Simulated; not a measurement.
# Co2TbB2, PBE: a self-consistent calculation at fixed positions

Program: an electronic-structure code (development build), plane waves with its own PAW datasets. The cell is strained, with displaced atoms. It was generated, and needn't be a real material.

## Input

Lengths are in Å, energies in eV and positions fractional. Keys for the starting density, mixing and convergence are left out.

```yaml
crystal:
  lattice:
    - [0.046617, 3.539389, 0.046679]
    - [3.448628, 0.046617, 0.009924]
    - [1.734484, 1.7312, -4.753515]
  atoms:
    - { symbol: Co, position: [0.708356, 0.237018, 0.510777] }
    - { symbol: Co, position: [0.27138, 0.765302, 0.484344] }
    - { symbol: Tb, position: [0.021545, 0.977121, 0.990937] }
    - { symbol: B, position: [0.357417, 0.365797, 0.261513] }
    - { symbol: B, position: [0.576831, 0.647054, 0.762539] }
kpoints:
  mp_grid: { grid: [5, 6, 4], shift: [0.0, 0.5, 0.5] }
magnetization:
  spin_polarized: false
scf:
  occupations: { method: fermi_dirac }
  lower_state_search: "off"
hamiltonian:
  pseudopotentials: { kind: paw }
  xc: pbe
basis:
  ecutwfc: 420
```

## Result

- Free energy: -20504.4423 eV per cell, -4100.8885 eV per atom (its zero depends on the PAW datasets)
- Energy extrapolated to zero smearing: -20504.0338 eV per cell
- Valence electrons: 59
- k-points at the start of the run: 60
- Spin: not polarised

Electrons near each atom are the smooth valence density's integral over a sphere (radii in Å: Co 1.39, Tb 1.40, B 1.15). The spheres may overlap, only waves up to 11 Å⁻¹ are summed, and the values aren't ionic charges.

| Atom | Electrons |
|---|---|
| Co 1 | 17.33 |
| Co 2 | 17.36 |
| Tb 3 | 17.04 |
| B 4 | 2.93 |
| B 5 | 2.90 |

Long-wave Fourier components of the smooth valence density, as its integral over the cell times exp(-iG·r), in electrons:

| h k l | d, Å | Re | Im |
|---|---|---|---|
| 0 0 1 | 4.780 | -14.6 | 0.41 |
| 1 0 0 | 3.346 | 4.78 | -2.59 |
| 1 0 1 | 3.290 | 13.5 | -1.04 |
| 0 1 0 | 3.249 | 12.6 | 1.87 |
| 0 1 1 | 3.238 | 9.55 | 2.77 |
| 1 1 1 | 2.502 | -10.3 | -0.77 |
| 1 -1 0 | 2.437 | -11.1 | -3.76 |
| 1 0 -1 | 2.399 | 16.5 | -1.20 |
| 0 0 2 | 2.390 | 29.2 | 2.03 |
| 0 1 -1 | 2.346 | 6.81 | 0.93 |
| 1 0 2 | 2.338 | 9.81 | -0.20 |
| 0 1 2 | 2.334 | 8.26 | 2.11 |
| 1 1 0 | 2.237 | 28.8 | 1.22 |
| 1 1 2 | 2.197 | 28.9 | 2.83 |

This state isn't known to be the ground state.
